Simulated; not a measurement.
# Pb2Tl4Zr2Se8, a composed functional: a self-consistent calculation at fixed positions

Program: an electronic-structure code (development build), plane waves with its own PAW datasets. The cell is a slab in vacuum. It was generated, and needn't be a real material.

## Input

Lengths are in Å, energies in eV and positions fractional. Keys for the starting density, mixing and convergence are left out.

```yaml
crystal:
  lattice:
    - [6.946042, 0.0, 0.0]
    - [2.152302, -8.888883, 0.0]
    - [0.0, 0.0, 23.43188754]
  atoms:
    - { symbol: Pb, position: [0.825192, 0.846657, 0.44417335] }
    - { symbol: Pb, position: [0.275029, 0.955964, 0.36275353] }
    - { symbol: Tl, position: [0.805881, 0.345449, 0.44763491] }
    - { symbol: Tl, position: [0.885969, 0.094237, 0.60260959] }
    - { symbol: Tl, position: [0.239154, 0.466479, 0.37309067] }
    - { symbol: Tl, position: [0.368558, 0.212957, 0.5289732] }
    - { symbol: Zr, position: [0.909358, 0.585478, 0.60014844] }
    - { symbol: Zr, position: [0.357054, 0.712363, 0.52718297] }
    - { symbol: Se, position: [0.148692, 0.762725, 0.62946134] }
    - { symbol: Se, position: [0.609067, 0.448022, 0.56406783] }
    - { symbol: Se, position: [0.097097, 0.564456, 0.49402634] }
    - { symbol: Se, position: [0.621723, 0.836784, 0.55768992] }
    - { symbol: Se, position: [0.571686, 0.154791, 0.3943331] }
    - { symbol: Se, position: [0.140964, 0.304611, 0.63724647] }
    - { symbol: Se, position: [0.523368, 0.65571, 0.41823879] }
    - { symbol: Se, position: [0.095601, 0.003483, 0.49290957] }
kpoints:
  mp_grid: { grid: [3, 2, 1], shift: [0.0, 0.0, 0.0] }
magnetization:
  spin_polarized: false
scf:
  occupations: { method: fermi_dirac, width: 0.0681 }
  lower_state_search: "off"
hamiltonian:
  pseudopotentials: { kind: paw }
  xc: { exchange: { rpbe: 0.76, rpw86: 0.24 }, correlation: lda }
efield:
  axis: 3
  dipole_correction: true
  amplitude: 0.227
basis:
  ecutwfc: 420
```

## Result

- Free energy: -123014.8629 eV per cell, -7688.4289 eV per atom (its zero depends on the PAW datasets)
- Energy extrapolated to zero smearing: -123014.8561 eV per cell
- Valence electrons: 232
- k-points at the start of the run: 4
- Spin: not polarised

Electrons near each atom are the smooth valence density's integral over a sphere (radii in Å: Pb 1.40, Tl 1.40, Zr 1.40, Se 1.40). The spheres may overlap, only waves up to 11 Å⁻¹ are summed, and the values aren't ionic charges.

| Atom | Electrons |
|---|---|
| Pb 1 | 11.89 |
| Pb 2 | 11.81 |
| Tl 3 | 11.20 |
| Tl 4 | 11.18 |
| Tl 5 | 11.17 |
| Tl 6 | 11.20 |
| Zr 7 | 9.75 |
| Zr 8 | 9.92 |
| Se 9 | 15.03 |
| Se 10 | 15.06 |
| Se 11 | 15.15 |
| Se 12 | 15.16 |
| Se 13 | 14.89 |
| Se 14 | 14.91 |
| Se 15 | 15.01 |
| Se 16 | 15.02 |

Long-wave Fourier components of the smooth valence density, as its integral over the cell times exp(-iG·r), in electrons:

| h k l | d, Å | Re | Im |
|---|---|---|---|
| 0 0 1 | 23.432 | -196 | 6.98 |
| 0 0 2 | 11.716 | 109 | -10.6 |
| 0 1 0 | 8.889 | -7.09 | 13.9 |
| 0 1 1 | 8.311 | 5.00 | -22.4 |
| 0 1 -1 | 8.311 | 8.58 | -6.66 |
| 0 0 3 | 7.811 | -17.3 | 9.47 |
| 0 1 2 | 7.081 | -2.06 | 25.5 |
| 0 1 -2 | 7.081 | -9.04 | 4.88 |
| 1 0 0 | 6.751 | 3.46 | -17.2 |
| 1 0 1 | 6.487 | -0.49 | 33.1 |
| 1 0 -1 | 6.487 | -0.65 | -16.4 |
| 1 1 0 | 6.114 | 6.16 | 1.82 |
| 1 1 1 | 5.916 | -4.18 | -2.28 |
| 1 1 -1 | 5.916 | -9.01 | 0.68 |

This state isn't known to be the ground state.
